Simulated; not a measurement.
# MoS2, Hartree-Fock: a self-consistent calculation at fixed positions

Program: an electronic-structure code (development build), plane waves with its own PAW datasets. The cell matches entry 9007661 of the Crystallography Open Database, at 1.020 times its volume per atom.

## Input

Lengths are in Å, energies in eV and positions fractional. Keys for the starting density, mixing and convergence are left out.

```yaml
crystal:
  lattice:
    - [3.183392, 0.0, 0.0]
    - [-1.591696, 2.7569, 0.0]
    - [-1.591696, 0.918967, 6.162807]
  atoms:
    - { symbol: Mo, position: [0.0, 0.0, 0.0], spin: 2.0 }
    - { symbol: S, position: [0.2516, 0.7484, 0.7548], spin: 0.0 }
    - { symbol: S, position: [0.4151, 0.5849, 0.2453], spin: 0.0 }
kpoints:
  mp_grid: { grid: [7, 7, 3], shift: [0, 0, 0] }
magnetization:
  spin_polarized: true
scf:
  occupations: { method: gaussian, width: 0.0382 }
hamiltonian:
  pseudopotentials: { kind: paw }
  xc: hf
basis:
  ecutwfc: 420
```

## Result

- Free energy: -6680.7803 eV per cell, -2226.9268 eV per atom (its zero depends on the PAW datasets)
- Energy extrapolated to zero smearing: -6680.7803 eV per cell
- Valence electrons: 26
- k-points at the start of the run: 44
- Spin: collinear, with every site's spin moment under 0.01 μB

Electrons near each atom are the smooth valence density's integral over a sphere (radii in Å: Mo 1.40, S 1.32). The spheres may overlap, only waves up to 11 Å⁻¹ are summed, and the values aren't ionic charges.

| Atom | Electrons |
|---|---|
| Mo 1 | 12.85 |
| S 2 | 5.62 |
| S 3 | 5.62 |

Long-wave Fourier components of the smooth valence density, as its integral over the cell times exp(-iG·r), in electrons:

| h k l | d, Å | Re | Im |
|---|---|---|---|
| 0 0 1 | 6.163 | 12.1 | 0.00 |
| 0 0 2 | 3.081 | 2.36 | 0.00 |
| 0 1 0 | 2.727 | 4.89 | 3.36 |
| 1 0 0 | 2.727 | 4.89 | -3.36 |
| 1 -1 -1 | 2.727 | 4.89 | 3.36 |
| 1 -1 0 | 2.642 | 5.47 | 1.85 |
| 0 1 1 | 2.642 | 5.47 | 1.85 |
| 1 0 -1 | 2.642 | 5.47 | -1.85 |
| 0 1 -1 | 2.368 | 6.25 | -1.24 |
| 1 0 1 | 2.368 | 6.25 | 1.24 |
| 1 -1 -2 | 2.368 | 6.25 | -1.24 |
| 0 1 2 | 2.210 | 5.96 | -1.77 |
| 1 0 -2 | 2.210 | 5.96 | 1.77 |
| 1 -1 1 | 2.210 | 5.96 | -1.77 |

A later search on this cell and these settings reached a lower state, so the state above isn't the ground state.
